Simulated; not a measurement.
# DyF5, r2SCAN: a self-consistent calculation at fixed positions

Program: an electronic-structure code (development build), plane waves with its own PAW datasets. The system is an isolated atom, molecule or cluster in a periodic box.

## Input

Lengths are in Å, energies in eV and positions fractional. Keys for the starting density, mixing and convergence are left out.

```yaml
crystal:
  lattice:
    - [15.352769, 0.0, 0.0]
    - [0.0, 15.64097, 0.0]
    - [0.0, 0.0, 16.039265]
  atoms:
    - { symbol: Dy, position: [0.463032256, 0.509572567, 0.50058628], spin: 5 }
    - { symbol: F, position: [0.389098146, 0.379214141, 0.536411972] }
    - { symbol: F, position: [0.61366728, 0.52927956, 0.53569244] }
    - { symbol: F, position: [0.38633272, 0.620785859, 0.425873639] }
    - { symbol: F, position: [0.420214379, 0.571043693, 0.630202701] }
    - { symbol: F, position: [0.505216012, 0.448289728, 0.369797299] }
kpoints:
  mp_grid: { grid: [1, 1, 1], shift: [0.0, 0.0, 0.0] }
magnetization:
  spin_polarized: true
scf:
  occupations: { method: fermi_dirac }
hamiltonian:
  pseudopotentials: { kind: paw }
  xc: r2scan
basis:
  ecutwfc: 500
```

## Result

- Free energy: -14663.9638 eV per cell, -2443.9940 eV per atom (its zero depends on the PAW datasets)
- Energy extrapolated to zero smearing: -14663.8274 eV per cell
- Valence electrons: 55
- k-points at the start of the run: 1
- Spin: collinear
- Total spin moment of the cell: about 7.0 μB

Electrons near each atom are the smooth valence density's integral over a sphere (radii in Å: Dy 1.40, F 0.96). The spheres may overlap, only waves up to 11 Å⁻¹ are summed, and the values aren't ionic charges. The spin moments are the program's own, from other spheres that don't overlap.

| Atom | Electrons | Spin moment, μB |
|---|---|---|
| Dy 1 | 17.31 | 5.02 |
| F 2 | 6.52 | 0.38 |
| F 3 | 6.52 | 0.37 |
| F 4 | 6.51 | 0.40 |
| F 5 | 6.52 | 0.39 |
| F 6 | 6.51 | 0.40 |

Long-wave Fourier components of the smooth valence density, as its integral over the cell times exp(-iG·r), in electrons:

| h k l | d, Å | Re | Im |
|---|---|---|---|
| 0 0 1 | 16.039 | -48.6 | 0.08 |
| 0 1 0 | 15.641 | -49.1 | 3.22 |
| 1 0 0 | 15.353 | -47.6 | -12.0 |
| 0 1 1 | 11.198 | 42.5 | -2.74 |
| 0 1 -1 | 11.198 | 44.3 | -2.25 |
| 1 0 1 | 11.091 | 42.5 | 10.9 |
| 1 0 -1 | 11.091 | 41.4 | 9.83 |
| 1 1 0 | 10.957 | 44.0 | 6.69 |
| 1 -1 0 | 10.957 | 41.9 | 11.5 |
| 1 1 1 | 9.047 | -37.4 | -7.55 |
| 1 1 -1 | 9.047 | -38.8 | -4.11 |
| 1 -1 1 | 9.047 | -39.5 | -8.76 |
| 1 -1 -1 | 9.047 | -35.6 | -10.5 |
| 0 0 2 | 8.020 | 33.2 | -0.65 |

This state isn't known to be the ground state.
